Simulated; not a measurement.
# Al2PbSe4, a composed functional: a self-consistent calculation at fixed positions

Program: an electronic-structure code (development build), plane waves with its own PAW datasets. The cell is a known structure type with other elements put in, then strained and with its atoms displaced. It was generated, and needn't be a real material.

## Input

Lengths are in Å, energies in eV and positions fractional. Keys for the starting density, mixing and convergence are left out.

```yaml
crystal:
  lattice:
    - [-0.043222, 5.940002, 0.032822]
    - [5.986381, -0.043222, -0.044364]
    - [3.013049, 2.917709, -5.49233]
  atoms:
    - { symbol: Al, position: [0.534967, 0.548782, 0.974584] }
    - { symbol: Pb, position: [0.975201, 0.01383, 0.994481] }
    - { symbol: Al, position: [0.751076, 0.278579, 0.494737] }
    - { symbol: Se, position: [0.384131, 0.417647, 0.737784] }
    - { symbol: Se, position: [0.588419, 0.104445, 0.27383] }
    - { symbol: Se, position: [0.853912, 0.871358, 0.749157] }
    - { symbol: Se, position: [0.145284, 0.605736, 0.274498] }
kpoints:
  mp_grid: { grid: [4, 4, 4], shift: [0.5, 0.5, 0.0] }
magnetization:
  spin_polarized: false
scf:
  occupations: { method: fermi_dirac, width: 0.0141 }
  lower_state_search: "off"
hamiltonian:
  pseudopotentials: { kind: paw }
  xc: { exchange: pbe, correlation: vwn5 }
basis:
  ecutwfc: 420
```

## Result

- Free energy: -35140.4386 eV per cell, -5020.0627 eV per atom (its zero depends on the PAW datasets)
- Energy extrapolated to zero smearing: -35140.4386 eV per cell
- Valence electrons: 84
- k-points at the start of the run: 32
- Spin: not polarised

Electrons near each atom are the smooth valence density's integral over a sphere (radii in Å: Al 1.40, Pb 1.40, Se 1.40). The spheres may overlap, only waves up to 11 Å⁻¹ are summed, and the values aren't ionic charges.

| Atom | Electrons |
|---|---|
| Al 1 | 2.28 |
| Pb 2 | 12.20 |
| Al 3 | 1.95 |
| Se 4 | 15.09 |
| Se 5 | 15.07 |
| Se 6 | 15.36 |
| Se 7 | 15.08 |

Long-wave Fourier components of the smooth valence density, as the integral over the cell of the density times exp(-iG·r), in electrons:

| h k l | d, Å | Re | Im |
|---|---|---|---|
| 0 0 1 | 5.486 | 5.71 | 0.87 |
| 0 1 1 | 5.287 | 7.38 | -0.90 |
| 1 0 0 | 5.247 | 3.98 | 1.69 |
| 0 1 0 | 5.222 | 6.66 | 1.26 |
| 1 0 1 | 5.199 | 4.94 | 3.15 |
| 1 -1 0 | 4.247 | 9.70 | 8.27 |
| 1 1 1 | 4.186 | 9.77 | 2.49 |
| 1 -1 -1 | 3.388 | 14.2 | -44.9 |
| 1 1 2 | 3.332 | 6.57 | -45.0 |
| 1 -1 1 | 3.329 | 9.80 | 47.8 |
| 1 1 0 | 3.324 | 7.35 | 45.3 |
| 0 1 2 | 3.142 | 8.24 | -1.88 |
| 1 0 -1 | 3.130 | 12.7 | 0.71 |
| 0 1 -1 | 3.100 | 10.8 | 2.03 |

This state isn't known to be the ground state.
